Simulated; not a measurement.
# F4Cl4Sn4, a composed functional: a self-consistent calculation at fixed positions

Program: an electronic-structure code (development build), plane waves with its own PAW datasets. The cell is strained, with displaced atoms. It was generated, and needn't be a real material.

## Input

Lengths are in Å, energies in eV and positions fractional. Keys for the starting density, mixing and convergence are left out.

```yaml
crystal:
  lattice:
    - [5.907212, -0.094795, 0.04157]
    - [-0.067545, 4.366997, -0.002656]
    - [0.068782, -0.006168, 9.883723]
  atoms:
    - { symbol: F, position: [0.413755, 0.243393, 0.556948] }
    - { symbol: F, position: [0.10252, 0.817219, 0.000784] }
    - { symbol: F, position: [0.929407, 0.245265, 0.968543] }
    - { symbol: F, position: [0.56382, 0.801629, 0.508867] }
    - { symbol: Cl, position: [0.381196, 0.219241, 0.878894] }
    - { symbol: Cl, position: [0.099275, 0.762343, 0.365016] }
    - { symbol: Cl, position: [0.902872, 0.286964, 0.621869] }
    - { symbol: Cl, position: [0.605269, 0.731192, 0.121141] }
    - { symbol: Sn, position: [0.196611, 0.267593, 0.10906] }
    - { symbol: Sn, position: [0.293932, 0.745093, 0.594901] }
    - { symbol: Sn, position: [0.750731, 0.19953, 0.413863] }
    - { symbol: Sn, position: [0.779193, 0.724971, 0.919981] }
kpoints:
  mp_grid: { grid: [3, 4, 2], shift: [0.0, 0.5, 0.0] }
magnetization:
  spin_polarized: false
scf:
  occupations: { method: gaussian, width: 0.105 }
  lower_state_search: "off"
hamiltonian:
  pseudopotentials: { kind: paw }
  xc:
    exchange: { pbe: { weight: 1.0, kappa: 0.885, mu: 0.1251 } }
    correlation: { pbe: { weight: 1.0, beta: 0.0686 } }
basis:
  ecutwfc: 420
```

## Result

- Free energy: -31201.2572 eV per cell, -2600.1048 eV per atom (its zero depends on the PAW datasets)
- Energy extrapolated to zero smearing: -31201.2572 eV per cell
- Valence electrons: 112
- k-points at the start of the run: 12
- Spin: not polarised

Electrons near each atom are the smooth valence density's integral over a sphere (radii in Å: F 0.96, Cl 1.28, Sn 1.40). The spheres may overlap, only waves up to 11 Å⁻¹ are summed, and the values aren't ionic charges.

| Atom | Electrons |
|---|---|
| F 1 | 6.69 |
| F 2 | 6.71 |
| F 3 | 6.71 |
| F 4 | 6.84 |
| Cl 5 | 6.20 |
| Cl 6 | 6.21 |
| Cl 7 | 6.28 |
| Cl 8 | 6.32 |
| Sn 9 | 12.05 |
| Sn 10 | 12.53 |
| Sn 11 | 12.14 |
| Sn 12 | 12.27 |

Long-wave Fourier components of the smooth valence density, as its integral over the cell times exp(-iG·r), in electrons:

| h k l | d, Å | Re | Im |
|---|---|---|---|
| 0 0 1 | 9.883 | 0.34 | 2.50 |
| 1 0 0 | 5.905 | 2.98 | -1.56 |
| 1 0 1 | 5.100 | 17.2 | -4.38 |
| 1 0 -1 | 5.038 | 15.9 | 4.06 |
| 0 0 2 | 4.941 | 40.6 | -4.46 |
| 0 1 0 | 4.365 | 4.70 | -0.29 |
| 0 1 -1 | 3.994 | 1.88 | 2.26 |
| 0 1 1 | 3.992 | -8.37 | -0.93 |
| 1 0 2 | 3.816 | -25.2 | 10.5 |
| 1 0 -2 | 3.764 | 25.7 | -3.54 |
| 1 -1 0 | 3.564 | -1.06 | 5.35 |
| 1 1 0 | 3.458 | -1.05 | -4.71 |
| 1 -1 1 | 3.363 | 32.4 | -7.51 |
| 1 -1 -1 | 3.343 | 24.0 | -3.78 |

This state isn't known to be the ground state.
